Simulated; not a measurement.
# Au5Ca, PBE with spin-orbit coupling: a self-consistent calculation at fixed positions

Program: an electronic-structure code (development build), plane waves with its own PAW datasets. The cell is strained, with displaced atoms. It was generated, and needn't be a real material.

## Input

Lengths are in Å, energies in eV and positions fractional. Keys for the starting density, mixing and convergence are left out.

```yaml
crystal:
  lattice:
    - [-0.017006, 3.903567, 3.847744]
    - [3.897387, 0.000901, 3.829837]
    - [3.880612, 3.868885, 0.017676]
  atoms:
    - { symbol: Au, position: [0.246569, 0.256119, 0.243139] }
    - { symbol: Ca, position: [0.997527, 0.00617, 0.000462] }
    - { symbol: Au, position: [0.613325, 0.633331, 0.634991] }
    - { symbol: Au, position: [0.120901, 0.627664, 0.622886] }
    - { symbol: Au, position: [0.620091, 0.635233, 0.113083] }
    - { symbol: Au, position: [0.629789, 0.13465, 0.620015] }
kpoints:
  mp_grid: { grid: [4, 4, 4], shift: [0.0, 0.0, 0.0] }
magnetization:
  noncollinear: true
  spin_orbit: true
scf:
  occupations: { method: fermi_dirac }
hamiltonian:
  pseudopotentials: { kind: paw_fr }
  xc: pbe
basis:
  ecutwfc: 420
```

## Result

- Free energy: -67753.1789 eV per cell, -11292.1965 eV per atom (its zero depends on the PAW datasets)
- Energy extrapolated to zero smearing: -67753.1195 eV per cell
- Valence electrons: 105
- k-points at the start of the run: 36
- Spin: spinor wavefunctions, with every site's spin moment under 0.01 μB

Electrons near each atom are the smooth valence density's integral over a sphere (radii in Å: Au 1.40, Ca 1.40). The spheres may overlap, only waves up to 11 Å⁻¹ are summed, and the values aren't ionic charges.

| Atom | Electrons |
|---|---|
| Au 1 | 17.68 |
| Ca 2 | 8.43 |
| Au 3 | 17.96 |
| Au 4 | 17.94 |
| Au 5 | 17.96 |
| Au 6 | 17.95 |

Long-wave Fourier components of the smooth valence density, as the integral over the cell of the density times exp(-iG·r), in electrons:

| h k l | d, Å | Re | Im |
|---|---|---|---|
| 1 0 0 | 4.496 | -14.2 | 5.78 |
| 1 1 1 | 4.470 | -13.9 | -6.87 |
| 0 1 0 | 4.468 | -13.8 | 6.68 |
| 0 0 1 | 4.443 | -12.4 | 7.17 |
| 0 1 1 | 3.897 | -8.81 | -0.26 |
| 1 0 1 | 3.885 | -9.23 | -0.92 |
| 1 1 0 | 3.830 | -6.37 | 0.03 |
| 1 -1 0 | 2.764 | 15.8 | 2.52 |
| 2 1 1 | 2.740 | 15.8 | -0.58 |
| 1 1 2 | 2.740 | 15.9 | 0.55 |
| 1 2 1 | 2.732 | 15.9 | 1.64 |
| 1 0 -1 | 2.732 | 15.7 | 0.99 |
| 0 1 -1 | 2.715 | 15.8 | 1.19 |
| 1 -1 -1 | 2.353 | 17.9 | 21.2 |

This state isn't known to be the ground state.
